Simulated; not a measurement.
# O3LaVCePd3B, PBE: a self-consistent calculation at fixed positions

Program: an electronic-structure code (development build), plane waves with its own PAW datasets. The cell is a stack of two films. It was generated, and needn't be a real material.

## Input

Lengths are in Å, energies in eV and positions fractional. Keys for the starting density, mixing and convergence are left out.

```yaml
crystal:
  lattice:
    - [3.939893, -0.030324, 0.007118]
    - [0.030324, -3.983778, -0.004692]
    - [0.015787, 0.010406, 8.932645]
  atoms:
    - { symbol: O, position: [0.617259, 0.208663, 0.109429] }
    - { symbol: O, position: [0.619093, 0.717756, 0.291942] }
    - { symbol: O, position: [0.148802, 0.213822, 0.301472] }
    - { symbol: La, position: [0.109467, 0.695935, 0.101795] }
    - { symbol: V, position: [0.610599, 0.185178, 0.298491] }
    - { symbol: Ce, position: [0.860045, 0.335524, 0.571993] }
    - { symbol: Pd, position: [0.844152, 0.851802, 0.814805] }
    - { symbol: Pd, position: [0.343259, 0.844563, 0.574317] }
    - { symbol: Pd, position: [0.334092, 0.3558, 0.822936] }
    - { symbol: B, position: [0.326022, 0.83645, 0.81738] }
kpoints:
  mp_grid: { grid: [5, 5, 2], shift: [0.0, 0.5, 0.0] }
magnetization:
  spin_polarized: false
scf:
  occupations: { method: fermi_dirac }
  lower_state_search: "off"
hamiltonian:
  pseudopotentials: { kind: paw }
  xc: pbe
basis:
  ecutwfc: 420
```

## Result

- Free energy: -38519.3250 eV per cell, -3851.9325 eV per atom (its zero depends on the PAW datasets)
- Energy extrapolated to zero smearing: -38519.1664 eV per cell
- Valence electrons: 111
- k-points at the start of the run: 26
- Spin: not polarised

Electrons near each atom are the smooth valence density's integral over a sphere (radii in Å: O 0.95, La 1.40, V 1.40, Ce 1.40, Pd 1.40, B 1.15). The spheres may overlap, only waves up to 11 Å⁻¹ are summed, and the values aren't ionic charges.

| Atom | Electrons |
|---|---|
| O 1 | 5.73 |
| O 2 | 5.69 |
| O 3 | 5.71 |
| La 4 | 8.22 |
| V 5 | 13.84 |
| Ce 6 | 9.62 |
| Pd 7 | 17.86 |
| Pd 8 | 17.57 |
| Pd 9 | 17.78 |
| B 10 | 3.68 |

Long-wave Fourier components of the smooth valence density, as its integral over the cell times exp(-iG·r), in electrons:

| h k l | d, Å | Re | Im |
|---|---|---|---|
| 0 0 1 | 8.933 | -4.16 | 13.6 |
| 0 0 2 | 4.466 | -21.3 | 6.40 |
| 0 1 0 | 3.983 | 8.40 | -0.73 |
| 1 0 0 | 3.939 | -11.0 | -3.25 |
| 0 1 -1 | 3.641 | 6.94 | -1.04 |
| 0 1 1 | 3.635 | -18.1 | -2.34 |
| 1 0 1 | 3.609 | 15.1 | 8.69 |
| 1 0 -1 | 3.600 | -4.47 | -3.09 |
| 0 0 3 | 2.978 | -16.5 | 12.4 |
| 0 1 -2 | 2.976 | -9.58 | 9.15 |
| 0 1 2 | 2.969 | 7.09 | 6.36 |
| 1 0 2 | 2.960 | -1.43 | -8.21 |
| 1 0 -2 | 2.949 | 8.54 | -6.66 |
| 1 1 0 | 2.823 | -1.02 | 13.4 |

This state isn't known to be the ground state.
